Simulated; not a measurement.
# F12K2Nb2, a composed functional +U: a self-consistent calculation at fixed positions

Program: an electronic-structure code (development build), plane waves with its own PAW datasets. The cell is strained, with displaced atoms. It was generated, and needn't be a real material.

## Input

Lengths are in Å, energies in eV and positions fractional. Keys for the starting density, mixing and convergence are left out.

```yaml
crystal:
  lattice:
    - [5.154252, 0.014633, 0.198352]
    - [0.014633, 5.259013, 0.070139]
    - [0.384833, 0.13608, 10.250637]
  atoms:
    - { symbol: F, position: [0.270352, 0.134965, 0.105833] }
    - { symbol: F, position: [0.096199, 0.725739, 0.917751] }
    - { symbol: F, position: [0.77226, 0.872011, 0.11193] }
    - { symbol: F, position: [0.89264, 0.260009, 0.903211] }
    - { symbol: F, position: [0.731759, 0.106128, 0.617893] }
    - { symbol: F, position: [0.818646, 0.737944, 0.413348] }
    - { symbol: F, position: [0.265974, 0.869164, 0.618746] }
    - { symbol: F, position: [0.168686, 0.228015, 0.401996] }
    - { symbol: F, position: [0.302961, 0.728061, 0.244471] }
    - { symbol: F, position: [0.700894, 0.714994, 0.755323] }
    - { symbol: F, position: [0.728004, 0.309744, 0.230298] }
    - { symbol: F, position: [0.301724, 0.248144, 0.725702] }
    - { symbol: K, position: [0.53301, 0.518109, 0.969045] }
    - { symbol: K, position: [0.512989, 0.520286, 0.50048] }
    - { symbol: Nb, position: [0.035978, 0.988825, 0.266287] }
    - { symbol: Nb, position: [0.962505, 0.993465, 0.737922] }
kpoints:
  mp_grid: { grid: [4, 4, 2], shift: [0.0, 0.5, 0.0] }
magnetization:
  spin_polarized: false
scf:
  occupations: { method: fermi_dirac }
  lower_state_search: "off"
hamiltonian:
  pseudopotentials: { kind: paw }
  xc: { exchange: pbe, correlation: lyp }
  hubbard:
    projectors: all-electron-ortho-atomic
    sites: [{ species: Nb, l: d, u_eff: 2.09 }]
basis:
  ecutwfc: 420
```

## Result

- Free energy: -21898.1141 eV per cell, -1368.6321 eV per atom (its zero depends on the PAW datasets)
- Energy extrapolated to zero smearing: -21898.1138 eV per cell
- Valence electrons: 128
- k-points at the start of the run: 16
- Spin: not polarised

Electrons near each atom are the smooth valence density's integral over a sphere (radii in Å: F 0.96, K 1.40, Nb 1.40). The spheres may overlap, only waves up to 11 Å⁻¹ are summed, and the values aren't ionic charges.

| Atom | Electrons |
|---|---|
| F 1 | 6.60 |
| F 2 | 6.58 |
| F 3 | 6.57 |
| F 4 | 6.59 |
| F 5 | 6.71 |
| F 6 | 6.67 |
| F 7 | 6.66 |
| F 8 | 6.64 |
| F 9 | 6.65 |
| F 10 | 6.68 |
| F 11 | 6.58 |
| F 12 | 6.63 |
| K 13 | 7.86 |
| K 14 | 7.97 |
| Nb 15 | 10.83 |
| Nb 16 | 11.12 |

Eigenvalues of the Hubbard occupation matrices (for one spin):

- Nb 15 4d: 0.22 0.23 0.24 0.30 0.30
- Nb 16 4d: 0.23 0.24 0.24 0.29 0.30

Long-wave Fourier components of the smooth valence density, as its integral over the cell times exp(-iG·r), in electrons:

| h k l | d, Å | Re | Im |
|---|---|---|---|
| 0 0 1 | 10.226 | -1.10 | 2.00 |
| 0 1 0 | 5.258 | 17.7 | 3.49 |
| 1 0 0 | 5.143 | 12.6 | 3.00 |
| 0 0 2 | 5.113 | -16.1 | -2.52 |
| 1 0 1 | 4.741 | -0.70 | 1.12 |
| 0 1 1 | 4.727 | -3.28 | 0.13 |
| 0 1 -1 | 4.627 | -3.69 | -0.82 |
| 1 0 -1 | 4.461 | 7.99 | 3.06 |
| 1 0 2 | 3.772 | -15.1 | 15.1 |
| 0 1 2 | 3.715 | -22.7 | -17.5 |
| 1 1 0 | 3.684 | 21.3 | -4.98 |
| 1 -1 0 | 3.669 | 30.3 | -3.84 |
| 0 1 -2 | 3.618 | -18.0 | 20.2 |
| 1 1 1 | 3.549 | -2.57 | -1.23 |

This state isn't known to be the ground state.
